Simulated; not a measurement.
# Ca, PBE: a self-consistent calculation at fixed positions

Program: an electronic-structure code (development build), plane waves with its own PAW datasets. The system is an isolated atom, molecule or cluster in a periodic box.

## Input

Lengths are in Å, energies in eV and positions fractional. Keys for the starting density, mixing and convergence are left out.

```yaml
crystal:
  lattice:
    - [6.831139, 0.0, 0.0]
    - [0.0, 9.452836, 0.0]
    - [0.0, 0.0, 8.802459]
  atoms:
    - { symbol: Ca, position: [0.30447, 0.792745, 0.138664] }
kpoints:
  mp_grid: { grid: [1, 1, 1], shift: [0.0, 0.0, 0.0] }
magnetization:
  spin_polarized: false
scf:
  occupations: { method: fermi_dirac }
  lower_state_search: "off"
hamiltonian:
  pseudopotentials: { kind: paw }
  xc: pbe
basis:
  ecutwfc: 420
```

## Result

- Free energy: -1815.2774 eV per cell, -1815.2774 eV per atom (its zero depends on the PAW datasets)
- Energy extrapolated to zero smearing: -1815.2769 eV per cell
- Valence electrons: 10
- k-points at the start of the run: 1
- Spin: not polarised

Electrons near each atom are the smooth valence density's integral over a sphere (radii in Å: Ca 1.40). The spheres may overlap, only waves up to 11 Å⁻¹ are summed, and the values aren't ionic charges.

| Atom | Electrons |
|---|---|
| Ca 1 | 8.18 |

Long-wave Fourier components of the smooth valence density, as its integral over the cell times exp(-iG·r), in electrons:

| h k l | d, Å | Re | Im |
|---|---|---|---|
| 0 1 0 | 9.453 | 2.40 | 8.74 |
| 0 0 1 | 8.803 | 5.75 | -6.83 |
| 1 0 0 | 6.831 | -2.77 | -7.77 |
| 0 1 1 | 6.442 | 7.49 | 3.44 |
| 0 1 -1 | 6.442 | -4.67 | 6.79 |
| 1 1 0 | 5.537 | 6.32 | -4.42 |
| 1 -1 0 | 5.537 | -7.69 | 0.57 |
| 1 0 1 | 5.397 | -7.15 | -2.67 |
| 1 0 -1 | 5.397 | 3.85 | -6.59 |
| 0 2 0 | 4.726 | -6.29 | 3.75 |
| 1 1 1 | 4.687 | 0.64 | -7.18 |
| 1 1 -1 | 4.687 | 6.96 | 1.86 |
| 1 -1 1 | 4.687 | -4.22 | 5.84 |
| 1 -1 -1 | 4.687 | -5.03 | -5.16 |

This state isn't known to be the ground state.
